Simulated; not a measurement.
# Sc5SCoO2, PBE +U: a self-consistent calculation at fixed positions

Program: an electronic-structure code (development build), plane waves with its own PAW datasets. The cell is a known structure type with other elements put in, then strained and with its atoms displaced. It was generated, and needn't be a real material.

## Input

Lengths are in Å, energies in eV and positions fractional. Keys for the starting density, mixing and convergence are left out.

```yaml
crystal:
  lattice:
    - [4.663375, -0.175092, -0.011174]
    - [-0.175092, 4.541379, 0.002432]
    - [-0.019578, 0.00426, 7.747962]
  atoms:
    - { symbol: Sc, position: [0.992124, 0.005441, 0.497844] }
    - { symbol: S, position: [0.50519, 0.512442, 0.500767] }
    - { symbol: Sc, position: [0.018752, 0.497157, 0.26705] }
    - { symbol: Sc, position: [0.493382, 0.008149, 0.251645] }
    - { symbol: Sc, position: [0.00476, 0.495411, 0.74365] }
    - { symbol: Sc, position: [0.508319, 0.019325, 0.754624] }
    - { symbol: Co, position: [0.992074, 0.97503, 0.99658], spin: 3.0 }
    - { symbol: O, position: [0.978037, 0.98582, 0.23206] }
    - { symbol: O, position: [0.994458, 0.000596, 0.784902] }
kpoints:
  mp_grid: { grid: [4, 4, 3], shift: [0.0, 0.5, 0.0] }
magnetization:
  spin_polarized: true
scf:
  occupations: { method: fermi_dirac }
hamiltonian:
  pseudopotentials: { kind: paw }
  xc: pbe
  hubbard:
    sites: [{ species: Co, l: d, u_eff: 1.08 }]
    projectors: all-electron-ortho-atomic
basis:
  ecutwfc: 420
```

## Result

- Free energy: -17845.5403 eV per cell, -1982.8378 eV per atom (its zero depends on the PAW datasets)
- Energy extrapolated to zero smearing: -17845.4021 eV per cell
- Valence electrons: 90
- k-points at the start of the run: 24
- Spin: collinear, with every site's spin moment under 0.01 μB

Electrons near each atom are the smooth valence density's integral over a sphere (radii in Å: Sc 1.40, S 1.32, Co 1.39, O 0.95). The spheres may overlap, only waves up to 11 Å⁻¹ are summed, and the values aren't ionic charges.

| Atom | Electrons |
|---|---|
| Sc 1 | 9.96 |
| S 2 | 5.20 |
| Sc 3 | 9.62 |
| Sc 4 | 9.55 |
| Sc 5 | 9.60 |
| Sc 6 | 9.54 |
| Co 7 | 17.77 |
| O 8 | 5.75 |
| O 9 | 5.84 |

Eigenvalues of the Hubbard occupation matrices (spin up; spin down):

- Co 7 3d: 0.55 0.83 0.84 0.85 0.89; 0.55 0.83 0.84 0.85 0.89

Long-wave Fourier components of the smooth valence density, as its integral over the cell times exp(-iG·r), in electrons:

| h k l | d, Å | Re | Im |
|---|---|---|---|
| 0 0 1 | 7.748 | 1.61 | 0.18 |
| 1 0 0 | 4.653 | 29.5 | 1.06 |
| 0 1 0 | 4.532 | 29.1 | 0.98 |
| 1 0 -1 | 3.998 | 11.3 | 0.21 |
| 1 0 1 | 3.981 | 9.48 | 0.66 |
| 0 1 1 | 3.913 | 13.8 | 2.28 |
| 0 1 -1 | 3.910 | 11.7 | 2.25 |
| 0 0 2 | 3.874 | -13.8 | 3.40 |
| 1 -1 0 | 3.377 | 4.88 | -0.04 |
| 1 1 0 | 3.130 | 4.98 | 5.47 |
| 1 -1 -1 | 3.101 | 5.50 | -2.12 |
| 1 -1 1 | 3.091 | 6.37 | -2.09 |
| 1 0 -2 | 2.984 | 8.07 | -0.86 |
| 1 0 2 | 2.970 | 8.40 | 3.09 |

This state isn't known to be the ground state.
